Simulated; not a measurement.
# Pr4Ag2Sb2, a composed functional: a self-consistent calculation at fixed positions

Program: an electronic-structure code (development build), plane waves with its own PAW datasets. The cell is a known structure type with other elements put in, then strained and with its atoms displaced. It was generated, and needn't be a real material.

## Input

Lengths are in Å, energies in eV and positions fractional. Keys for the starting density, mixing and convergence are left out.

```yaml
crystal:
  lattice:
    - [4.770059, 4.054479, -0.001801]
    - [4.969786, -4.289309, -0.016844]
    - [0.011584, -0.010988, -6.142542]
  atoms:
    - { symbol: Pr, position: [0.680841, 0.967294, 0.744407] }
    - { symbol: Pr, position: [0.320542, 0.027443, 0.25426] }
    - { symbol: Pr, position: [0.980029, 0.681463, 0.245443] }
    - { symbol: Pr, position: [0.032649, 0.322442, 0.744302] }
    - { symbol: Ag, position: [0.502158, 0.494018, 0.991158] }
    - { symbol: Ag, position: [0.499412, 0.493138, 0.495033] }
    - { symbol: Sb, position: [0.21413, 0.78014, 0.759148] }
    - { symbol: Sb, position: [0.800504, 0.211229, 0.256573] }
kpoints:
  mp_grid: { grid: [3, 3, 3], shift: [0.5, 0.5, 0.0] }
magnetization:
  spin_polarized: false
scf:
  occupations: { method: methfessel_paxton, width: 0.1255 }
  lower_state_search: "off"
hamiltonian:
  pseudopotentials: { kind: paw }
  xc: { exchange: b88, correlation: pbe }
basis:
  ecutwfc: 420
```

## Result

- Free energy: -56068.9914 eV per cell, -7008.6239 eV per atom (its zero depends on the PAW datasets)
- Energy extrapolated to zero smearing: -56068.9862 eV per cell
- Valence electrons: 120
- k-points at the start of the run: 14
- Spin: not polarised

Electrons near each atom are the smooth valence density's integral over a sphere (radii in Å: Pr 1.40, Ag 1.40, Sb 1.40). The spheres may overlap, only waves up to 11 Å⁻¹ are summed, and the values aren't ionic charges.

| Atom | Electrons |
|---|---|
| Pr 1 | 10.38 |
| Pr 2 | 10.39 |
| Pr 3 | 10.37 |
| Pr 4 | 10.37 |
| Ag 5 | 17.98 |
| Ag 6 | 17.98 |
| Sb 7 | 13.14 |
| Sb 8 | 13.13 |

Long-wave Fourier components of the smooth valence density, as its integral over the cell times exp(-iG·r), in electrons:

| h k l | d, Å | Re | Im |
|---|---|---|---|
| 0 1 0 | 6.487 | -17.3 | -0.79 |
| 1 0 0 | 6.186 | -15.7 | -0.94 |
| 0 0 1 | 6.143 | -0.53 | 0.39 |
| 1 1 0 | 4.866 | 35.2 | 1.10 |
| 0 1 1 | 4.472 | -10.8 | 0.44 |
| 0 1 -1 | 4.449 | 9.85 | 2.93 |
| 1 0 -1 | 4.359 | -9.33 | 0.65 |
| 1 0 1 | 4.358 | 9.71 | -2.24 |
| 1 -1 0 | 4.168 | 2.58 | 0.24 |
| 1 1 1 | 3.821 | -0.51 | -0.36 |
| 1 1 -1 | 3.807 | 1.50 | 0.50 |
| 1 -1 -1 | 3.455 | 16.1 | -1.37 |
| 1 -1 1 | 3.444 | -16.3 | -0.83 |
| 0 2 0 | 3.243 | 13.1 | 1.81 |

This state isn't known to be the ground state.
